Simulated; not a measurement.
# Pb7Pd21, PBE: a self-consistent calculation at fixed positions

Program: an electronic-structure code (development build), plane waves with its own PAW datasets. The cell is a slab in vacuum. It was generated, and needn't be a real material.

## Input

Lengths are in Å, energies in eV and positions fractional. Keys for the starting density, mixing and convergence are left out.

```yaml
crystal:
  lattice:
    - [3.959264, 0.0, 0.0]
    - [0.049679, 4.151296, 0.0]
    - [0.0, 0.0, 42.46567162]
  atoms:
    - { symbol: Pb, position: [0.007721, 0.938028, 0.24729515] }
    - { symbol: Pb, position: [0.95505, 0.872736, 0.34087658] }
    - { symbol: Pb, position: [0.956382, 0.822279, 0.43121209] }
    - { symbol: Pb, position: [0.945572, 0.74418, 0.52541764] }
    - { symbol: Pb, position: [0.926391, 0.716713, 0.61765495] }
    - { symbol: Pb, position: [0.938186, 0.582982, 0.70870963] }
    - { symbol: Pb, position: [0.894738, 0.535778, 0.79983832] }
    - { symbol: Pd, position: [0.48957, 0.45285, 0.24809002] }
    - { symbol: Pd, position: [0.482408, 0.362935, 0.33984367] }
    - { symbol: Pd, position: [0.457531, 0.307103, 0.43198341] }
    - { symbol: Pd, position: [0.437925, 0.264565, 0.52573559] }
    - { symbol: Pd, position: [0.410764, 0.204582, 0.612212] }
    - { symbol: Pd, position: [0.405533, 0.136022, 0.70953982] }
    - { symbol: Pd, position: [0.435501, 0.043001, 0.79750503] }
    - { symbol: Pd, position: [0.988544, 0.471864, 0.20142926] }
    - { symbol: Pd, position: [0.976591, 0.406218, 0.2896855] }
    - { symbol: Pd, position: [0.99002, 0.350805, 0.38570032] }
    - { symbol: Pd, position: [0.991339, 0.292187, 0.47840445] }
    - { symbol: Pd, position: [0.938814, 0.231622, 0.57112456] }
    - { symbol: Pd, position: [0.936523, 0.144558, 0.66204971] }
    - { symbol: Pd, position: [0.89585, 0.079675, 0.7550659] }
    - { symbol: Pd, position: [0.527551, 0.991442, 0.20016168] }
    - { symbol: Pd, position: [0.513318, 0.904805, 0.29322918] }
    - { symbol: Pd, position: [0.477436, 0.828114, 0.38683079] }
    - { symbol: Pd, position: [0.451676, 0.787297, 0.47725799] }
    - { symbol: Pd, position: [0.438562, 0.721834, 0.56996212] }
    - { symbol: Pd, position: [0.43108, 0.651143, 0.66188148] }
    - { symbol: Pd, position: [0.402957, 0.582349, 0.75593647] }
kpoints:
  mp_grid: { grid: [5, 4, 1], shift: [0.5, 0.5, 0.0] }
magnetization:
  spin_polarized: false
scf:
  occupations: { method: gaussian, width: 0.0142 }
  lower_state_search: "off"
hamiltonian:
  pseudopotentials: { kind: paw }
  xc: pbe
efield:
  axis: 3
  dipole_correction: true
  amplitude: -0.232
basis:
  ecutwfc: 420
```

## Result

- Free energy: -229776.9125 eV per cell, -8206.3183 eV per atom (its zero depends on the PAW datasets)
- Energy extrapolated to zero smearing: -229776.9122 eV per cell
- Valence electrons: 476
- k-points at the start of the run: 10
- Spin: not polarised

Electrons near each atom are the smooth valence density's integral over a sphere (radii in Å: Pb 1.40, Pd 1.40). The spheres may overlap, only waves up to 11 Å⁻¹ are summed, and the values aren't ionic charges.

| Atom | Electrons |
|---|---|
| Pb 1 | 12.24 |
| Pb 2 | 12.21 |
| Pb 3 | 12.25 |
| Pb 4 | 12.23 |
| Pb 5 | 12.26 |
| Pb 6 | 12.25 |
| Pb 7 | 12.16 |
| Pd 8 | 17.43 |
| Pd 9 | 17.37 |
| Pd 10 | 17.42 |
| Pd 11 | 17.42 |
| Pd 12 | 17.45 |
| Pd 13 | 17.43 |
| Pd 14 | 17.37 |
| Pd 15 | 17.18 |
| Pd 16 | 17.43 |
| Pd 17 | 17.44 |
| Pd 18 | 17.40 |
| Pd 19 | 17.48 |
| Pd 20 | 17.42 |
| Pd 21 | 17.47 |
| Pd 22 | 17.16 |
| Pd 23 | 17.43 |
| Pd 24 | 17.46 |
| Pd 25 | 17.38 |
| Pd 26 | 17.48 |
| Pd 27 | 17.40 |
| Pd 28 | 17.50 |

Long-wave Fourier components of the smooth valence density, as the integral over the cell of the density times exp(-iG·r), in electrons:

| h k l | d, Å | Re | Im |
|---|---|---|---|
| 0 0 1 | 42.466 | -211 | -0.20 |
| 0 0 2 | 21.233 | -93.3 | -1.88 |
| 0 0 3 | 14.155 | 14.1 | 0.59 |
| 0 0 4 | 10.616 | 59.3 | -0.33 |
| 0 0 5 | 8.493 | 36.3 | 3.50 |
| 0 0 6 | 7.078 | -25.0 | 0.33 |
| 0 0 7 | 6.066 | -32.7 | -2.73 |
| 0 0 8 | 5.308 | -13.1 | -6.88 |
| 0 0 9 | 4.718 | 17.3 | 1.17 |
| 0 0 10 | 4.247 | 25.5 | 26.6 |
| 0 1 0 | 4.151 | -4.65 | -24.9 |
| 0 1 1 | 4.132 | 8.72 | 27.4 |
| 0 1 -1 | 4.132 | 1.36 | -1.07 |
| 0 1 2 | 4.074 | -4.70 | -2.12 |

This state isn't known to be the ground state.
